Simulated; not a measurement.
# Mg16Si16Ce8, LDA: a self-consistent calculation at fixed positions

Program: an electronic-structure code (development build), plane waves with its own PAW datasets. The cell is a slab in vacuum. It was generated, and needn't be a real material.

## Input

Lengths are in Å, energies in eV and positions fractional. Keys for the starting density, mixing and convergence are left out.

```yaml
crystal:
  lattice:
    - [5.605791, 0.0, 0.0]
    - [0.016848, -4.1741, 0.0]
    - [0.0, 0.0, 44.627133]
  atoms:
    - { symbol: Mg, position: [0.516018, 0.512404, 0.069641] }
    - { symbol: Mg, position: [0.476599, 0.567999, 0.164981] }
    - { symbol: Mg, position: [0.524224, 0.496608, 0.253597] }
    - { symbol: Mg, position: [0.500032, 0.482448, 0.350443] }
    - { symbol: Mg, position: [0.460863, 0.498401, 0.442436] }
    - { symbol: Mg, position: [0.446625, 0.513234, 0.531775] }
    - { symbol: Mg, position: [0.461196, 0.546203, 0.631082] }
    - { symbol: Mg, position: [0.504623, 0.479861, 0.722039] }
    - { symbol: Mg, position: [0.500756, 0.982413, 0.028983] }
    - { symbol: Mg, position: [0.490461, 0.029562, 0.11976] }
    - { symbol: Mg, position: [0.521495, 0.967288, 0.202397] }
    - { symbol: Mg, position: [0.471357, 0.979516, 0.303426] }
    - { symbol: Mg, position: [0.474217, 0.00305, 0.396612] }
    - { symbol: Mg, position: [0.489818, 0.025366, 0.492661] }
    - { symbol: Mg, position: [0.451701, 0.007201, 0.580667] }
    - { symbol: Mg, position: [0.458104, 0.035873, 0.674395] }
    - { symbol: Si, position: [0.210945, 0.442276, 0.029879] }
    - { symbol: Si, position: [0.212816, 0.503882, 0.117712] }
    - { symbol: Si, position: [0.220396, 0.473213, 0.214888] }
    - { symbol: Si, position: [0.210918, 0.457444, 0.300096] }
    - { symbol: Si, position: [0.195801, 0.506076, 0.398189] }
    - { symbol: Si, position: [0.183577, 0.50511, 0.490521] }
    - { symbol: Si, position: [0.206264, 0.474555, 0.584161] }
    - { symbol: Si, position: [0.205846, 0.49418, 0.67617] }
    - { symbol: Si, position: [0.797792, 0.463303, 0.019627] }
    - { symbol: Si, position: [0.770783, 0.4887, 0.115578] }
    - { symbol: Si, position: [0.754502, 0.533527, 0.209918] }
    - { symbol: Si, position: [0.704642, 0.458256, 0.298338] }
    - { symbol: Si, position: [0.764942, 0.524233, 0.394049] }
    - { symbol: Si, position: [0.729271, 0.478466, 0.485566] }
    - { symbol: Si, position: [0.685437, 0.524104, 0.582809] }
    - { symbol: Si, position: [0.732736, 0.567821, 0.673668] }
    - { symbol: Ce, position: [0.999264, 0.000407, 0.069409] }
    - { symbol: Ce, position: [0.992687, 0.034181, 0.160394] }
    - { symbol: Ce, position: [0.969891, 0.004473, 0.255544] }
    - { symbol: Ce, position: [0.015413, 0.038125, 0.353083] }
    - { symbol: Ce, position: [0.941948, 0.034611, 0.442515] }
    - { symbol: Ce, position: [0.956556, 0.042668, 0.532433] }
    - { symbol: Ce, position: [0.908705, 0.021911, 0.627259] }
    - { symbol: Ce, position: [0.00379, 0.972044, 0.728268] }
kpoints:
  mp_grid: { grid: [3, 4, 1], shift: [0.5, 0.5, 0.0] }
magnetization:
  spin_polarized: false
scf:
  occupations: { method: methfessel_paxton, width: 0.092 }
  lower_state_search: "off"
hamiltonian:
  pseudopotentials: { kind: paw }
  xc: lda
basis:
  ecutwfc: 420
```

## Result

- Free energy: -91347.1748 eV per cell, -2283.6794 eV per atom (its zero depends on the PAW datasets)
- Energy extrapolated to zero smearing: -91347.1865 eV per cell
- Valence electrons: 320
- k-points at the start of the run: 6
- Spin: not polarised

Electrons near each atom are the smooth valence density's integral over a sphere (radii in Å: Mg 1.40, Si 1.40, Ce 1.40). The spheres may overlap, only waves up to 11 Å⁻¹ are summed, and the values aren't ionic charges.

| Atom | Electrons |
|---|---|
| Mg 1 | 9.30 |
| Mg 2 | 9.33 |
| Mg 3 | 9.56 |
| Mg 4 | 9.24 |
| Mg 5 | 9.30 |
| Mg 6 | 9.36 |
| Mg 7 | 9.43 |
| Mg 8 | 9.05 |
| Mg 9 | 9.16 |
| Mg 10 | 9.28 |
| Mg 11 | 9.41 |
| Mg 12 | 9.36 |
| Mg 13 | 9.26 |
| Mg 14 | 9.37 |
| Mg 15 | 9.41 |
| Mg 16 | 9.36 |
| Si 17 | 3.39 |
| Si 18 | 3.45 |
| Si 19 | 3.35 |
| Si 20 | 3.32 |
| Si 21 | 3.51 |
| Si 22 | 3.46 |
| Si 23 | 3.37 |
| Si 24 | 3.37 |
| Si 25 | 3.18 |
| Si 26 | 3.45 |
| Si 27 | 3.55 |
| Si 28 | 3.51 |
| Si 29 | 3.49 |
| Si 30 | 3.56 |
| Si 31 | 3.44 |
| Si 32 | 3.42 |
| Ce 33 | 9.36 |
| Ce 34 | 9.34 |
| Ce 35 | 9.35 |
| Ce 36 | 9.33 |
| Ce 37 | 9.35 |
| Ce 38 | 9.33 |
| Ce 39 | 9.34 |
| Ce 40 | 9.25 |

Long-wave Fourier components of the smooth valence density, as its integral over the cell times exp(-iG·r), in electrons:

| h k l | d, Å | Re | Im |
|---|---|---|---|
| 0 0 1 | 44.627 | -68.9 | -69.9 |
| 0 0 2 | 22.314 | 0.74 | -68.8 |
| 0 0 3 | 14.876 | 16.7 | -25.0 |
| 0 0 4 | 11.157 | -2.10 | 1.22 |
| 0 0 5 | 8.925 | -14.0 | -13.6 |
| 0 0 6 | 7.438 | -0.58 | -24.3 |
| 0 0 7 | 6.375 | 2.24 | -11.1 |
| 1 0 0 | 5.606 | -65.3 | -1.98 |
| 0 0 8 | 5.578 | 2.50 | -7.17 |
| 1 0 1 | 5.562 | 16.5 | 19.4 |
| 1 0 -1 | 5.562 | 11.9 | -11.5 |
| 1 0 2 | 5.437 | -1.93 | 15.1 |
| 1 0 -2 | 5.437 | -2.77 | -19.0 |
| 1 0 3 | 5.246 | -8.65 | -1.88 |

This state isn't known to be the ground state.
